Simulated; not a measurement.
# Na5SCoO2, a composed functional: a self-consistent calculation at fixed positions

Program: an electronic-structure code (development build), plane waves with its own PAW datasets. The cell matches entry 1534561 of the Crystallography Open Database, at 1.008 times its volume per atom.

## Input

Lengths are in Å, energies in eV and positions fractional. Keys for the starting density, mixing and convergence are left out.

```yaml
crystal:
  lattice:
    - [4.609791, 0.0, 0.0]
    - [0.0, 4.609791, 0.0]
    - [0.0, 0.0, 8.076685]
  atoms:
    - { symbol: Na, position: [0.0, 0.0, 0.5] }
    - { symbol: S, position: [0.5, 0.5, 0.5] }
    - { symbol: Na, position: [0.0, 0.5, 0.2558] }
    - { symbol: Na, position: [0.5, 0.0, 0.2558] }
    - { symbol: Na, position: [0.0, 0.5, 0.7442] }
    - { symbol: Na, position: [0.5, 0.0, 0.7442] }
    - { symbol: Co, position: [0.0, 0.0, 0.0] }
    - { symbol: O, position: [0.0, 0.0, 0.2187] }
    - { symbol: O, position: [0.0, 0.0, 0.7813] }
kpoints:
  mp_grid: { grid: [4, 4, 3], shift: [0.0, 0.0, 0.0] }
magnetization:
  spin_polarized: false
scf:
  occupations: { method: methfessel_paxton, width: 0.0393 }
  lower_state_search: "off"
hamiltonian:
  pseudopotentials: { kind: paw }
  xc:
    exchange: { pbe: { weight: 1.0, kappa: 0.646, mu: 0.1708 } }
    correlation: pbe
basis:
  ecutwfc: 420
```

## Result

- Free energy: -14524.4891 eV per cell, -1613.8321 eV per atom (its zero depends on the PAW datasets)
- Energy extrapolated to zero smearing: -14524.4874 eV per cell
- Valence electrons: 80
- k-points at the start of the run: 12
- Spin: not polarised

Electrons near each atom are the smooth valence density's integral over a sphere (radii in Å: Na 1.40, S 1.32, Co 1.39, O 0.95). The spheres may overlap, only waves up to 11 Å⁻¹ are summed, and the values aren't ionic charges.

| Atom | Electrons |
|---|---|
| Na 1 | 8.39 |
| S 2 | 5.23 |
| Na 3 | 8.36 |
| Na 4 | 8.36 |
| Na 5 | 8.36 |
| Na 6 | 8.36 |
| Co 7 | 17.32 |
| O 8 | 5.66 |
| O 9 | 5.66 |

Long-wave Fourier components of the smooth valence density, as its integral over the cell times exp(-iG·r), in electrons:

| h k l | d, Å | Re | Im |
|---|---|---|---|
| 0 0 1 | 8.077 | 3.34 | 0.00 |
| 0 1 0 | 4.610 | 28.9 | 0.00 |
| 1 0 0 | 4.610 | 28.9 | 0.00 |
| 0 0 2 | 4.038 | -13.5 | 0.00 |
| 0 1 1 | 4.004 | 12.8 | 0.00 |
| 0 1 -1 | 4.004 | 12.8 | 0.00 |
| 1 0 1 | 4.004 | 12.8 | 0.00 |
| 1 0 -1 | 4.004 | 12.8 | 0.00 |
| 1 1 0 | 3.260 | 4.91 | 0.00 |
| 1 -1 0 | 3.260 | 4.91 | 0.00 |
| 0 1 2 | 3.038 | 8.11 | 0.00 |
| 0 1 -2 | 3.038 | 8.11 | 0.00 |
| 1 0 2 | 3.038 | 8.11 | 0.00 |
| 1 0 -2 | 3.038 | 8.11 | 0.00 |

This state isn't known to be the ground state.
